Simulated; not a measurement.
# Y4Mo2Si4B2, PBEsol with spin-orbit coupling: a self-consistent calculation at fixed positions

Program: an electronic-structure code (development build), plane waves with its own PAW datasets. The cell is a known structure type with other elements put in, at an estimated volume. It was generated, and needn't be a real material.

## Input

Lengths are in Å, energies in eV and positions fractional. Keys for the starting density, mixing and convergence are left out.

```yaml
crystal:
  lattice:
    - [6.891452, 0.0, 0.0]
    - [0.0, 6.891452, 0.0]
    - [0.0, 0.0, 4.159354]
  atoms:
    - { symbol: "Y", position: [0.17653, 0.67653, 0.5] }
    - { symbol: "Y", position: [0.32347, 0.17653, 0.5] }
    - { symbol: "Y", position: [0.82347, 0.32347, 0.5] }
    - { symbol: "Y", position: [0.67653, 0.82347, 0.5] }
    - { symbol: Mo, position: [0.0, 0.0, 0.0] }
    - { symbol: Mo, position: [0.5, 0.5, 0.0] }
    - { symbol: Si, position: [0.62546, 0.12546, 0.0] }
    - { symbol: Si, position: [0.87454, 0.62546, 0.0] }
    - { symbol: Si, position: [0.37454, 0.87454, 0.0] }
    - { symbol: Si, position: [0.12546, 0.37454, 0.0] }
    - { symbol: B, position: [0.0, 0.0, 0.5] }
    - { symbol: B, position: [0.5, 0.5, 0.5] }
kpoints:
  mp_grid: { grid: [3, 3, 4], shift: [0.5, 0.5, 0.0] }
magnetization:
  noncollinear: true
  spin_orbit: true
scf:
  occupations: { method: fermi_dirac, width: 0.0728 }
hamiltonian:
  pseudopotentials: { kind: paw_fr }
  xc: pbesol
basis:
  ecutwfc: 420
```

## Result

- Free energy: -27779.7621 eV per cell, -2314.9802 eV per atom (its zero depends on the PAW datasets)
- Energy extrapolated to zero smearing: -27779.7206 eV per cell
- Valence electrons: 94
- k-points at the start of the run: 9
- Spin: spinor wavefunctions, with every site's spin moment under 0.01 μB

Electrons near each atom are the smooth valence density's integral over a sphere (radii in Å: Y 1.40, Mo 1.40, Si 1.40, B 1.15). The spheres may overlap, only waves up to 11 Å⁻¹ are summed, and the values aren't ionic charges.

| Atom | Electrons |
|---|---|
| Y 1 | 9.13 |
| Y 2 | 9.13 |
| Y 3 | 9.13 |
| Y 4 | 9.13 |
| Mo 5 | 12.90 |
| Mo 6 | 12.90 |
| Si 7 | 3.52 |
| Si 8 | 3.52 |
| Si 9 | 3.52 |
| Si 10 | 3.52 |
| B 11 | 3.05 |
| B 12 | 3.05 |

Long-wave Fourier components of the smooth valence density, as its integral over the cell times exp(-iG·r), in electrons:

| h k l | d, Å | Re | Im |
|---|---|---|---|
| 1 1 0 | 4.873 | 15.3 | 0.00 |
| 1 -1 0 | 4.873 | 15.3 | 0.00 |
| 0 0 1 | 4.159 | -4.42 | 0.00 |
| 0 2 0 | 3.446 | 6.17 | 0.00 |
| 2 0 0 | 3.446 | 6.17 | 0.00 |
| 1 1 1 | 3.164 | 15.2 | 0.00 |
| 1 1 -1 | 3.164 | 15.2 | 0.00 |
| 1 -1 1 | 3.164 | 15.2 | 0.00 |
| 1 -1 -1 | 3.164 | 15.2 | 0.00 |
| 1 2 0 | 3.082 | -12.2 | 0.00 |
| 1 -2 0 | 3.082 | 12.2 | 0.00 |
| 2 1 0 | 3.082 | 12.2 | 0.00 |
| 2 -1 0 | 3.082 | -12.2 | 0.00 |
| 0 2 1 | 2.654 | 21.9 | 0.00 |

This state isn't known to be the ground state.
